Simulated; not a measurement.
# Co2Pt3S4, a composed functional +U: a self-consistent calculation at fixed positions

Program: an electronic-structure code (development build), plane waves with its own PAW datasets. The cell is a known structure type with other elements put in, then strained and with its atoms displaced. It was generated, and needn't be a real material.

## Input

Lengths are in Å, energies in eV and positions fractional. Keys for the starting density, mixing and convergence are left out.

```yaml
crystal:
  lattice:
    - [-2.800892, 4.75293, -0.005229]
    - [2.811505, -0.000159, 5.838129]
    - [2.81449, 4.760945, -0.001564]
  atoms:
    - { symbol: Co, position: [0.319776, 0.677518, 0.656304], spin: 3.0 }
    - { symbol: Co, position: [0.66527, 0.31377, 0.327976], spin: 3.0 }
    - { symbol: Pt, position: [0.973228, 0.962837, 0.95714] }
    - { symbol: S, position: [0.261873, 0.223782, 0.023691] }
    - { symbol: S, position: [0.948277, 0.235263, 0.695784] }
    - { symbol: S, position: [0.721652, 0.750558, 0.92846] }
    - { symbol: S, position: [0.073544, 0.765684, 0.277738] }
    - { symbol: Pt, position: [0.974095, 0.0273, 0.452909] }
    - { symbol: Pt, position: [0.443295, 0.999215, 0.038645] }
kpoints:
  mp_grid: { grid: [4, 3, 4], shift: [0.5, 0.0, 0.5] }
magnetization:
  spin_polarized: true
scf:
  occupations: { method: fermi_dirac, width: 0.0732 }
hamiltonian:
  pseudopotentials: { kind: paw }
  xc: { exchange: { pbe: 0.86, slater: 0.14 }, correlation: pbesol }
  hubbard:
    sites: [{ species: Co, l: d, u_eff: 5.01 }]
    projectors: all-electron-ortho-atomic
total_charge: 1
basis:
  ecutwfc: 420
```

## Result

- Free energy: -51282.8640 eV per cell, -5698.0960 eV per atom (its zero depends on the PAW datasets)
- Energy extrapolated to zero smearing: -51282.8139 eV per cell
- Valence electrons: 111
- k-points at the start of the run: 24
- Spin: collinear
- Total spin moment of the cell: about 4.1 μB

Electrons near each atom are the smooth valence density's integral over a sphere (radii in Å: Co 1.39, Pt 1.40, S 1.32). The spheres may overlap, only waves up to 11 Å⁻¹ are summed, and the values aren't ionic charges. The spin moments are the program's own, from other spheres that don't overlap.

| Atom | Electrons | Spin moment, μB |
|---|---|---|
| Co 1 | 15.76 | 1.99 |
| Co 2 | 15.78 | 1.97 |
| Pt 3 | 18.30 | 0.01 |
| S 4 | 6.78 | 0.01 |
| S 5 | 6.10 | 0.01 |
| S 6 | 6.68 | 0.00 |
| S 7 | 6.85 | 0.01 |
| Pt 8 | 18.12 | 0.01 |
| Pt 9 | 18.39 | 0.01 |

Long-wave Fourier components of the smooth valence density, as its integral over the cell times exp(-iG·r), in electrons:

| h k l | d, Å | Re | Im |
|---|---|---|---|
| 0 1 0 | 5.836 | 34.7 | 0.73 |
| 1 0 1 | 4.757 | 6.51 | 0.15 |
| 0 1 1 | 4.473 | 1.43 | 0.66 |
| 0 0 1 | 4.472 | 4.46 | -3.50 |
| 1 -1 0 | 4.466 | 1.91 | -1.56 |
| 1 0 0 | 4.460 | 7.49 | -1.47 |
| 1 -1 1 | 3.690 | -20.2 | -6.38 |
| 1 1 1 | 3.685 | -28.5 | -0.54 |
| 0 2 1 | 3.034 | 29.8 | 6.55 |
| 1 -2 0 | 3.033 | 30.6 | -1.70 |
| 0 1 -1 | 3.032 | 33.6 | 7.09 |
| 1 1 0 | 3.027 | 33.1 | 1.30 |
| 0 2 0 | 2.918 | 4.17 | -0.34 |
| 1 -1 -1 | 2.808 | 24.2 | -11.7 |

This state isn't known to be the ground state.
